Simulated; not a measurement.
# Na2C4Ag2N4, PBE: a self-consistent calculation at fixed positions

Program: an electronic-structure code (development build), plane waves with its own PAW datasets. The cell matches entry 2020359 of the Crystallography Open Database, at 1.029 times its volume per atom.

## Input

Lengths are in Å, energies in eV and positions fractional. Keys for the starting density, mixing and convergence are left out.

```yaml
crystal:
  lattice:
    - [0.0, 3.745016, 0.0]
    - [3.317014, -1.872508, 0.0]
    - [0.626346, 0.0, -17.49851]
  atoms:
    - { symbol: Na, position: [0.9611, 1.0, 0.25] }
    - { symbol: Na, position: [0.0389, 0.0, 0.75] }
    - { symbol: C, position: [0.8008, 0.3862, 0.8911] }
    - { symbol: C, position: [0.4146, 0.6138, 0.6089] }
    - { symbol: C, position: [0.1992, 0.6138, 0.1089] }
    - { symbol: C, position: [0.5854, 0.3862, 0.3911] }
    - { symbol: Ag, position: [0.5, 0.5, 0.5] }
    - { symbol: Ag, position: [0.0, 0.5, 0.0] }
    - { symbol: "N", position: [0.693, 0.3216, 0.8282] }
    - { symbol: "N", position: [0.3714, 0.6784, 0.6718] }
    - { symbol: "N", position: [0.307, 0.6784, 0.1718] }
    - { symbol: "N", position: [0.6286, 0.3216, 0.3282] }
kpoints:
  mp_grid: { grid: [6, 5, 1], shift: [0.5, 0.5, 0.5] }
magnetization:
  spin_polarized: false
scf:
  occupations: { method: fermi_dirac }
  lower_state_search: "off"
hamiltonian:
  pseudopotentials: { kind: paw }
  xc: pbe
basis:
  ecutwfc: 420
```

## Result

- Free energy: -20693.2335 eV per cell, -1724.4361 eV per atom (its zero depends on the PAW datasets)
- Energy extrapolated to zero smearing: -20693.2335 eV per cell
- Valence electrons: 92
- k-points at the start of the run: 15
- Spin: not polarised

Electrons near each atom are the smooth valence density's integral over a sphere (radii in Å: Na 1.40, C 1.06, Ag 1.40, N 1.02). The spheres may overlap, only waves up to 11 Å⁻¹ are summed, and the values aren't ionic charges.

| Atom | Electrons |
|---|---|
| Na 1 | 8.22 |
| Na 2 | 8.22 |
| C 3 | 4.61 |
| C 4 | 4.61 |
| C 5 | 4.61 |
| C 6 | 4.61 |
| Ag 7 | 18.23 |
| Ag 8 | 18.23 |
| N 9 | 5.32 |
| N 10 | 5.32 |
| N 11 | 5.32 |
| N 12 | 5.32 |

Long-wave Fourier components of the smooth valence density, as its integral over the cell times exp(-iG·r), in electrons:

| h k l | d, Å | Re | Im |
|---|---|---|---|
| 0 0 2 | 8.749 | 11.2 | 0.00 |
| 0 0 4 | 4.375 | 28.4 | 0.00 |
| 0 1 0 | 3.315 | -27.1 | 0.00 |
| 1 0 0 | 3.261 | 3.05 | 0.00 |
| 1 -1 0 | 3.261 | 3.05 | 0.00 |
| 1 0 1 | 3.216 | 32.7 | 0.00 |
| 1 -1 -1 | 3.216 | -32.7 | 0.00 |
| 1 0 -1 | 3.196 | 31.2 | 0.00 |
| 1 -1 1 | 3.196 | -31.2 | 0.00 |
| 0 1 2 | 3.137 | -21.1 | 0.00 |
| 1 0 2 | 3.073 | -25.6 | 0.00 |
| 1 -1 -2 | 3.073 | -25.6 | 0.00 |
| 0 1 -2 | 3.064 | -53.4 | 0.00 |
| 1 0 -2 | 3.038 | 6.53 | 0.00 |

This state isn't known to be the ground state.
